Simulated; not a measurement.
# O8Ti2CuLi2, PBE: a self-consistent calculation at fixed positions

Program: an electronic-structure code (development build), plane waves with its own PAW datasets. The cell is a known structure type with other elements put in, then strained and with its atoms displaced. It was generated, and needn't be a real material.

## Input

Lengths are in Å, energies in eV and positions fractional. Keys for the starting density, mixing and convergence are left out.

```yaml
crystal:
  lattice:
    - [4.886769, 0.040304, -0.045685]
    - [2.237028, 4.932752, -0.012881]
    - [0.369925, 1.914317, 5.46302]
  atoms:
    - { symbol: O, position: [0.264008, 0.281634, 0.074927] }
    - { symbol: O, position: [0.719119, 0.741596, 0.907936] }
    - { symbol: Ti, position: [0.275052, 0.970545, 0.33783] }
    - { symbol: Ti, position: [0.735448, 0.018562, 0.664071] }
    - { symbol: Cu, position: [0.486259, 0.517015, 0.001315] }
    - { symbol: O, position: [0.841601, 0.226607, 0.34798] }
    - { symbol: O, position: [0.162478, 0.775601, 0.652787] }
    - { symbol: Li, position: [0.94713, 0.57892, 0.232065] }
    - { symbol: Li, position: [0.037675, 0.402595, 0.759384] }
    - { symbol: O, position: [0.238882, 0.722087, 0.189518] }
    - { symbol: O, position: [0.751234, 0.246824, 0.847135] }
    - { symbol: O, position: [0.661639, 0.794422, 0.427856] }
    - { symbol: O, position: [0.340891, 0.193928, 0.568106] }
kpoints:
  mp_grid: { grid: [4, 4, 4], shift: [0.5, 0.5, 0.0] }
magnetization:
  spin_polarized: false
scf:
  occupations: { method: fermi_dirac }
  lower_state_search: "off"
hamiltonian:
  pseudopotentials: { kind: paw }
  xc: pbe
basis:
  ecutwfc: 420
```

## Result

- Free energy: -16574.9550 eV per cell, -1274.9965 eV per atom (its zero depends on the PAW datasets)
- Energy extrapolated to zero smearing: -16574.7734 eV per cell
- Valence electrons: 97
- k-points at the start of the run: 32
- Spin: not polarised

Electrons near each atom are the smooth valence density's integral over a sphere (radii in Å: O 0.95, Ti 1.40, Cu 1.40, Li 1.40). The spheres may overlap, only waves up to 11 Å⁻¹ are summed, and the values aren't ionic charges.

| Atom | Electrons |
|---|---|
| O 1 | 5.63 |
| O 2 | 5.71 |
| Ti 3 | 12.52 |
| Ti 4 | 12.74 |
| Cu 5 | 19.16 |
| O 6 | 5.58 |
| O 7 | 5.61 |
| Li 8 | 3.80 |
| Li 9 | 3.60 |
| O 10 | 5.64 |
| O 11 | 5.59 |
| O 12 | 5.67 |
| O 13 | 5.64 |

Long-wave Fourier components of the smooth valence density, as its integral over the cell times exp(-iG·r), in electrons:

| h k l | d, Å | Re | Im |
|---|---|---|---|
| 0 0 1 | 5.463 | 5.66 | -0.28 |
| 0 1 0 | 4.636 | 0.78 | 2.29 |
| 1 0 0 | 4.415 | -15.3 | -1.19 |
| 0 1 1 | 4.309 | -26.5 | 1.96 |
| 1 1 0 | 4.216 | 12.0 | 0.29 |
| 1 1 1 | 3.748 | -0.22 | 0.09 |
| 1 0 -1 | 3.599 | 2.58 | -0.49 |
| 1 0 1 | 3.289 | -27.6 | -0.55 |
| 0 1 -1 | 3.068 | -30.3 | -1.40 |
| 1 1 -1 | 3.038 | 26.8 | 1.45 |
| 0 1 2 | 2.793 | -16.0 | 0.29 |
| 0 0 2 | 2.732 | 6.18 | 1.31 |
| 1 -1 -1 | 2.681 | 23.0 | 2.59 |
| 1 -1 0 | 2.678 | 6.36 | 4.29 |

This state isn't known to be the ground state.
